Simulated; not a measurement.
# Si2Mn2Tm, PBE: a self-consistent calculation at fixed positions

Program: an electronic-structure code (development build), plane waves with its own PAW datasets. The cell is a known structure type with other elements put in, then strained and with its atoms displaced. It was generated, and needn't be a real material.

## Input

Lengths are in Å, energies in eV and positions fractional. Keys for the starting density, mixing and convergence are left out.

```yaml
crystal:
  lattice:
    - [4.16017, 0.034459, -0.046709]
    - [-2.050243, 3.564028, -0.013462]
    - [-0.078292, -0.071257, 6.859203]
  atoms:
    - { symbol: Si, position: [0.31152, 0.649134, 0.281502] }
    - { symbol: Si, position: [0.638394, 0.324836, 0.744501] }
    - { symbol: Mn, position: [0.37003, 0.673547, 0.607522] }
    - { symbol: Mn, position: [0.645304, 0.324757, 0.394698] }
    - { symbol: Tm, position: [0.01007, 0.026338, 0.980062] }
kpoints:
  mp_grid: { grid: [5, 5, 3], shift: [0.5, 0.5, 0.5] }
magnetization:
  spin_polarized: false
scf:
  occupations: { method: fermi_dirac }
  lower_state_search: "off"
hamiltonian:
  pseudopotentials: { kind: paw }
  xc: pbe
basis:
  ecutwfc: 420
```

## Result

- Free energy: -21979.7898 eV per cell, -4395.9580 eV per atom (its zero depends on the PAW datasets)
- Energy extrapolated to zero smearing: -21979.4636 eV per cell
- Valence electrons: 61
- k-points at the start of the run: 38
- Spin: not polarised

Electrons near each atom are the smooth valence density's integral over a sphere (radii in Å: Si 1.40, Mn 1.40, Tm 1.40). The spheres may overlap, only waves up to 11 Å⁻¹ are summed, and the values aren't ionic charges.

| Atom | Electrons |
|---|---|
| Si 1 | 3.47 |
| Si 2 | 3.46 |
| Mn 3 | 14.51 |
| Mn 4 | 14.42 |
| Tm 5 | 20.81 |

Long-wave Fourier components of the smooth valence density, as its integral over the cell times exp(-iG·r), in electrons:

| h k l | d, Å | Re | Im |
|---|---|---|---|
| 0 0 1 | 6.857 | -1.69 | 2.85 |
| 1 0 0 | 3.622 | 0.59 | -0.66 |
| 0 1 0 | 3.580 | 4.80 | -3.06 |
| 1 -1 0 | 3.571 | 6.99 | 2.11 |
| 0 0 2 | 3.428 | 18.7 | 4.64 |
| 1 0 -1 | 3.243 | 19.3 | -2.51 |
| 0 1 -1 | 3.201 | 33.2 | -4.81 |
| 1 -1 -1 | 3.179 | 32.9 | -1.61 |
| 1 0 1 | 3.164 | 35.2 | -0.30 |
| 1 -1 1 | 3.156 | 12.1 | 3.98 |
| 0 1 1 | 3.147 | 14.2 | -0.66 |
| 1 0 -2 | 2.528 | 24.5 | -4.63 |
| 0 1 -2 | 2.502 | -4.03 | -5.81 |
| 1 -1 -2 | 2.485 | -3.36 | -1.17 |

This state isn't known to be the ground state.
